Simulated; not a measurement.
# S2Au3Cs, a composed functional: a self-consistent calculation at fixed positions

Program: an electronic-structure code (development build), plane waves with its own PAW datasets. The cell is strained, with displaced atoms. It was generated, and needn't be a real material.

## Input

Lengths are in Å, energies in eV and positions fractional. Keys for the starting density, mixing and convergence are left out.

```yaml
crystal:
  lattice:
    - [6.412565, 0.130231, -0.093336]
    - [-3.093499, 5.424824, 0.063544]
    - [-0.076574, 0.015987, 5.273023]
  atoms:
    - { symbol: S, position: [0.664552, 0.327268, 0.298532] }
    - { symbol: S, position: [0.318168, 0.642025, 0.712282] }
    - { symbol: Au, position: [0.493705, 0.99871, 0.0047] }
    - { symbol: Au, position: [0.995488, 0.49657, 0.011235] }
    - { symbol: Au, position: [0.528194, 0.495916, 0.006867] }
    - { symbol: Cs, position: [0.005352, 0.989432, 0.488169] }
kpoints:
  mp_grid: { grid: [3, 4, 4], shift: [0.0, 0.5, 0.0] }
magnetization:
  spin_polarized: false
scf:
  occupations: { method: fermi_dirac, width: 0.0717 }
  lower_state_search: "off"
hamiltonian:
  pseudopotentials: { kind: paw }
  xc:
    exchange: { pbe: { weight: 1.0, kappa: 0.761, mu: 0.1422 } }
    correlation: pbe
basis:
  ecutwfc: 420
```

## Result

- Free energy: -46435.0926 eV per cell, -7739.1821 eV per atom (its zero depends on the PAW datasets)
- Energy extrapolated to zero smearing: -46435.0926 eV per cell
- Valence electrons: 78
- k-points at the start of the run: 24
- Spin: not polarised

Electrons near each atom are the smooth valence density's integral over a sphere (radii in Å: S 1.32, Au 1.40, Cs 1.40). The spheres may overlap, only waves up to 11 Å⁻¹ are summed, and the values aren't ionic charges.

| Atom | Electrons |
|---|---|
| S 1 | 5.48 |
| S 2 | 5.27 |
| Au 3 | 17.79 |
| Au 4 | 17.79 |
| Au 5 | 17.92 |
| Cs 6 | 6.67 |

Long-wave Fourier components of the smooth valence density, as the integral over the cell of the density times exp(-iG·r), in electrons:

| h k l | d, Å | Re | Im |
|---|---|---|---|
| 1 0 0 | 5.634 | -14.3 | 2.23 |
| 0 1 0 | 5.486 | -15.3 | -0.70 |
| 1 -1 0 | 5.436 | -15.0 | -4.30 |
| 0 0 1 | 5.271 | 39.7 | -2.66 |
| 1 0 -1 | 3.892 | -23.7 | 2.33 |
| 1 -1 -1 | 3.839 | -11.5 | -3.45 |
| 0 1 1 | 3.814 | -22.8 | -0.29 |
| 1 0 1 | 3.807 | -11.0 | 2.30 |
| 0 1 -1 | 3.788 | -11.5 | -0.80 |
| 1 -1 1 | 3.732 | -23.2 | -2.04 |
| 1 1 0 | 3.234 | -3.51 | -2.12 |
| 2 -1 0 | 3.203 | -2.51 | 4.66 |
| 1 -2 0 | 3.122 | -3.28 | 1.00 |
| 2 0 0 | 2.817 | 32.4 | -2.77 |

This state isn't known to be the ground state.
